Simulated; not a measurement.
# Sb4As2S4, r2SCAN: a self-consistent calculation at fixed positions

Program: an electronic-structure code (development build), plane waves with its own PAW datasets. The cell matches entry 9001702 of the Crystallography Open Database, at 0.990 times its volume per atom.

## Input

Lengths are in Å, energies in eV and positions fractional. Keys for the starting density, mixing and convergence are left out.

```yaml
crystal:
  lattice:
    - [0.0, 3.945492, 0.0]
    - [5.356661, -1.972746, 0.0]
    - [-0.046999, 1.972746, -11.258097]
  atoms:
    - { symbol: Sb, position: [0.9548, 0.7341, 0.8245] }
    - { symbol: Sb, position: [0.0452, 0.2659, 0.1755] }
    - { symbol: Sb, position: [0.8119, 0.2259, 0.6021] }
    - { symbol: Sb, position: [0.1881, 0.7741, 0.3979] }
    - { symbol: As, position: [0.3942, 0.7728, 0.9844] }
    - { symbol: As, position: [0.6058, 0.2272, 0.0156] }
    - { symbol: S, position: [0.2114, 0.1852, 0.7624] }
    - { symbol: S, position: [0.7886, 0.8148, 0.2376] }
    - { symbol: S, position: [0.5937, 0.779, 0.5916] }
    - { symbol: S, position: [0.4063, 0.221, 0.4084] }
kpoints:
  mp_grid: { grid: [5, 4, 2], shift: [0.5, 0.5, 0.5] }
magnetization:
  spin_polarized: false
scf:
  occupations: { method: methfessel_paxton, width: 0.052 }
  lower_state_search: "off"
hamiltonian:
  pseudopotentials: { kind: paw }
  xc: r2scan
basis:
  ecutwfc: 500
```

## Result

- Free energy: -39350.7157 eV per cell, -3935.0716 eV per atom (its zero depends on the PAW datasets)
- Energy extrapolated to zero smearing: -39350.7157 eV per cell
- Valence electrons: 114
- k-points at the start of the run: 20
- Spin: not polarised

Electrons near each atom are the smooth valence density's integral over a sphere (radii in Å: Sb 1.40, As 1.40, S 1.32). The spheres may overlap, only waves up to 11 Å⁻¹ are summed, and the values aren't ionic charges.

| Atom | Electrons |
|---|---|
| Sb 1 | 13.02 |
| Sb 2 | 13.02 |
| Sb 3 | 12.93 |
| Sb 4 | 12.93 |
| As 5 | 14.02 |
| As 6 | 14.02 |
| S 7 | 5.30 |
| S 8 | 5.30 |
| S 9 | 5.33 |
| S 10 | 5.33 |

Long-wave Fourier components of the smooth valence density, as its integral over the cell times exp(-iG·r), in electrons:

| h k l | d, Å | Re | Im |
|---|---|---|---|
| 0 0 1 | 11.258 | 10.2 | 0.00 |
| 0 0 2 | 5.629 | 12.5 | 0.00 |
| 0 1 0 | 5.357 | 10.2 | 0.00 |
| 0 1 -1 | 4.845 | 4.83 | 0.00 |
| 0 1 1 | 4.829 | -7.64 | 0.00 |
| 0 1 -2 | 3.889 | 36.6 | 0.00 |
| 0 1 2 | 3.872 | -30.3 | 0.00 |
| 0 0 3 | 3.753 | 7.97 | 0.00 |
| 1 0 0 | 3.654 | 5.51 | 0.00 |
| 1 -1 1 | 3.654 | 5.51 | 0.00 |
| 1 0 1 | 3.652 | -20.5 | 0.00 |
| 1 -1 0 | 3.652 | -20.5 | 0.00 |
| 1 0 2 | 3.318 | -9.73 | 0.00 |
| 1 -1 -1 | 3.318 | -9.73 | 0.00 |

This state isn't known to be the ground state.
